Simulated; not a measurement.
# Y2Ti2O6, PBE +U: a self-consistent calculation at fixed positions

Program: an electronic-structure code (development build), plane waves with its own PAW datasets. The cell is a known structure type with other elements put in, at an estimated volume. It was generated, and needn't be a real material.

## Input

Lengths are in Å, energies in eV and positions fractional. Keys for the starting density, mixing and convergence are left out.

```yaml
crystal:
  lattice:
    - [1.849287, 3.203071, 0.0]
    - [-3.698584, 0.0, 0.0]
    - [0.0, 0.0, 11.56766]
  atoms:
    - { symbol: "Y", position: [0.0, 0.0, 0.0] }
    - { symbol: "Y", position: [0.0, 0.0, 0.5] }
    - { symbol: Ti, position: [0.66667, 0.33334, 0.25], spin: 1.0 }
    - { symbol: Ti, position: [0.33333, 0.66667, 0.75], spin: -1.0 }
    - { symbol: O, position: [0.0, 0.0, 0.25] }
    - { symbol: O, position: [0.0, 0.0, 0.75] }
    - { symbol: O, position: [0.66667, 0.33334, 0.08707] }
    - { symbol: O, position: [0.33333, 0.66667, 0.58707] }
    - { symbol: O, position: [0.66667, 0.33334, 0.41293] }
    - { symbol: O, position: [0.33334, 0.66667, 0.91293] }
kpoints:
  mp_grid: { grid: [6, 6, 2], shift: [0.0, 0.0, 0.5] }
magnetization:
  spin_polarized: true
scf:
  occupations: { method: fermi_dirac, width: 0.038 }
hamiltonian:
  pseudopotentials: { kind: paw }
  xc: pbe
  hubbard:
    projectors: all-electron-ortho-atomic
    sites: [{ species: Ti, l: d, u: 3.33, j: 0.83 }]
    double_counting: amf
basis:
  ecutwfc: 420
```

## Result

- Free energy: -16118.1447 eV per cell, -1611.8145 eV per atom (its zero depends on the PAW datasets)
- Energy extrapolated to zero smearing: -16118.1427 eV per cell
- Valence electrons: 82
- k-points at the start of the run: 36 (the crystal's symmetry wasn't imposed)
- Spin: collinear
- Total spin moment of the cell: about 0.0 μB

Electrons near each atom are the smooth valence density's integral over a sphere (radii in Å: Y 1.40, Ti 1.40, O 0.95). The spheres may overlap, only waves up to 11 Å⁻¹ are summed, and the values aren't ionic charges. The spin moments are the program's own, from other spheres that don't overlap.

| Atom | Electrons | Spin moment, μB |
|---|---|---|
| Y 1 | 8.84 | 0.00 |
| Y 2 | 8.84 | 0.00 |
| Ti 3 | 11.52 | 0.05 |
| Ti 4 | 11.52 | -0.05 |
| O 5 | 5.63 | 0.00 |
| O 6 | 5.63 | 0.00 |
| O 7 | 5.76 | 0.00 |
| O 8 | 5.76 | 0.00 |
| O 9 | 5.76 | 0.00 |
| O 10 | 5.76 | 0.00 |

Long-wave Fourier components of the smooth valence density, as its integral over the cell times exp(-iG·r), in electrons:

| h k l | d, Å | Re | Im |
|---|---|---|---|
| 0 0 2 | 5.784 | -4.13 | 0.00 |
| 1 0 0 | 3.203 | 3.58 | 0.00 |
| 0 1 0 | 3.203 | 3.58 | 0.00 |
| 1 -1 0 | 3.203 | 3.59 | 0.00 |
| 1 0 1 | 3.087 | 21.2 | 0.00 |
| 1 0 -1 | 3.087 | -21.2 | 0.00 |
| 0 1 1 | 3.087 | -21.2 | 0.00 |
| 0 1 -1 | 3.087 | 21.2 | 0.00 |
| 1 -1 1 | 3.087 | -21.2 | 0.00 |
| 1 -1 -1 | 3.087 | 21.2 | 0.00 |
| 0 0 4 | 2.892 | 22.9 | 0.00 |
| 1 0 2 | 2.802 | 3.93 | 0.00 |
| 1 0 -2 | 2.802 | 3.93 | 0.00 |
| 0 1 2 | 2.802 | 3.93 | 0.00 |

This state isn't known to be the ground state.
